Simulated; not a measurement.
# F6CrHg, r2SCAN with spin-orbit coupling: a self-consistent calculation at fixed positions

Program: an electronic-structure code (development build), plane waves with its own PAW datasets. The cell matches entry 1525284 of the Crystallography Open Database, at 1.000 times its volume per atom.

## Input

Lengths are in Å, energies in eV and positions fractional. Keys for the starting density, mixing and convergence are left out.

```yaml
crystal:
  lattice:
    - [5.12833, 0.0, 0.0]
    - [-2.564165, 4.441266, 0.0]
    - [0.0, -2.96084, 4.755306]
  atoms:
    - { symbol: F, position: [0.2385, 0.857, 0.7855] }
    - { symbol: F, position: [0.9285, 0.167, 0.7855] }
    - { symbol: F, position: [0.6185, 0.547, 0.7855] }
    - { symbol: F, position: [0.7615, 0.143, 0.2145] }
    - { symbol: F, position: [0.0715, 0.833, 0.2145] }
    - { symbol: F, position: [0.3815, 0.453, 0.2145] }
    - { symbol: Cr, position: [0.0, 0.0, 0.0] }
    - { symbol: Hg, position: [0.5, 0.0, 0.5] }
kpoints:
  mp_grid: { grid: [4, 5, 4], shift: [0.0, 0.5, 0.0] }
magnetization:
  noncollinear: true
  spin_orbit: true
scf:
  occupations: { method: methfessel_paxton, width: 0.015 }
hamiltonian:
  pseudopotentials: { kind: paw_fr }
  xc: r2scan
basis:
  ecutwfc: 500
```

## Result

- Free energy: -22041.8687 eV per cell, -2755.2336 eV per atom (its zero depends on the PAW datasets)
- Energy extrapolated to zero smearing: -22041.8688 eV per cell
- Valence electrons: 76
- k-points at the start of the run: 42
- Spin: spinor wavefunctions, with every site's spin moment under 0.01 μB

Electrons near each atom are the smooth valence density's integral over a sphere (radii in Å: F 0.96, Cr 1.40, Hg 1.40). The spheres may overlap, only waves up to 11 Å⁻¹ are summed, and the values aren't ionic charges.

| Atom | Electrons |
|---|---|
| F 1 | 6.71 |
| F 2 | 6.71 |
| F 3 | 6.71 |
| F 4 | 6.71 |
| F 5 | 6.71 |
| F 6 | 6.71 |
| Cr 7 | 14.37 |
| Hg 8 | 18.40 |

Long-wave Fourier components of the smooth valence density, as its integral over the cell times exp(-iG·r), in electrons:

| h k l | d, Å | Re | Im |
|---|---|---|---|
| 0 0 1 | 4.755 | 3.71 | 0.00 |
| 0 1 -1 | 4.240 | -1.58 | 0.00 |
| 1 0 0 | 4.240 | -1.58 | 0.00 |
| 1 -1 0 | 4.240 | -1.58 | 0.00 |
| 0 1 0 | 3.770 | 26.6 | 0.00 |
| 1 0 -1 | 3.770 | 26.7 | 0.00 |
| 1 -1 1 | 3.770 | 26.7 | 0.00 |
| 0 1 -2 | 2.781 | 19.7 | 0.00 |
| 1 0 1 | 2.781 | 19.7 | 0.00 |
| 1 -1 -1 | 2.781 | 19.7 | 0.00 |
| 2 -1 0 | 2.564 | 4.51 | 0.00 |
| 1 1 -1 | 2.564 | 4.51 | 0.00 |
| 1 -2 1 | 2.564 | 4.51 | 0.00 |
| 0 1 1 | 2.401 | -3.96 | 0.00 |

A later search on this cell and these settings reached a state 209 meV per atom lower, so the state above isn't the ground state.
